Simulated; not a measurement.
# RbHg4P3, PBE: a self-consistent calculation at fixed positions

Program: an electronic-structure code (development build), plane waves with its own PAW datasets. The cell is a known structure type with other elements put in, then strained and with its atoms displaced. It was generated, and needn't be a real material.

## Input

Lengths are in Å, energies in eV and positions fractional. Keys for the starting density, mixing and convergence are left out.

```yaml
crystal:
  lattice:
    - [4.506037, 0.009038, -0.014019]
    - [0.009038, 4.505885, -0.011958]
    - [-0.034773, -0.029662, 11.123342]
  atoms:
    - { symbol: Rb, position: [0.96027, 0.072745, 0.495868], spin: 0.125 }
    - { symbol: Hg, position: [0.001679, 0.483589, 0.131659], spin: 0.125 }
    - { symbol: Hg, position: [0.503119, 0.997577, 0.143303], spin: 0.125 }
    - { symbol: Hg, position: [0.969134, 0.455031, 0.813871], spin: 0.125 }
    - { symbol: Hg, position: [0.462416, 0.971693, 0.856806], spin: 0.125 }
    - { symbol: P, position: [0.510932, 0.508637, 0.295964], spin: 0.125 }
    - { symbol: P, position: [0.560797, 0.482906, 0.710984], spin: 0.125 }
    - { symbol: P, position: [0.982169, 0.941422, 0.991294], spin: 0.125 }
kpoints:
  mp_grid: { grid: [4, 4, 2], shift: [0.5, 0.5, 0.0] }
magnetization:
  spin_polarized: true
scf:
  occupations: { method: fermi_dirac, width: 0.0851 }
hamiltonian:
  pseudopotentials: { kind: paw }
  xc: pbe
basis:
  ecutwfc: 420
total_charge: -1.0
```

## Result

- Free energy: -60777.1639 eV per cell, -7597.1455 eV per atom (its zero depends on the PAW datasets)
- Energy extrapolated to zero smearing: -60777.1053 eV per cell
- Valence electrons: 105
- k-points at the start of the run: 16
- Spin: collinear, with every site's spin moment under 0.01 μB

Electrons near each atom are the smooth valence density's integral over a sphere (radii in Å: Rb 1.40, Hg 1.40, P 1.39). The spheres may overlap, only waves up to 11 Å⁻¹ are summed, and the values aren't ionic charges.

| Atom | Electrons |
|---|---|
| Rb 1 | 7.46 |
| Hg 2 | 18.59 |
| Hg 3 | 18.60 |
| Hg 4 | 18.81 |
| Hg 5 | 18.64 |
| P 6 | 4.21 |
| P 7 | 4.71 |
| P 8 | 4.44 |

Long-wave Fourier components of the smooth valence density, as its integral over the cell times exp(-iG·r), in electrons:

| h k l | d, Å | Re | Im |
|---|---|---|---|
| 0 0 1 | 11.123 | 38.3 | 3.58 |
| 0 0 2 | 5.561 | -17.3 | -3.71 |
| 1 0 0 | 4.506 | 2.75 | 2.81 |
| 0 1 0 | 4.506 | 2.35 | -4.74 |
| 1 0 -1 | 4.185 | -2.87 | -5.54 |
| 0 1 -1 | 4.184 | 1.00 | 5.24 |
| 0 1 1 | 4.168 | 3.36 | 0.25 |
| 1 0 1 | 4.167 | -4.23 | 0.59 |
| 0 0 3 | 3.708 | -50.0 | -14.3 |
| 1 0 -2 | 3.512 | 4.97 | 2.84 |
| 0 1 -2 | 3.510 | 15.9 | -3.34 |
| 0 1 2 | 3.492 | 13.7 | 5.31 |
| 1 0 2 | 3.490 | 8.18 | -4.04 |
| 1 1 0 | 3.192 | -39.7 | -13.3 |

This state isn't known to be the ground state.
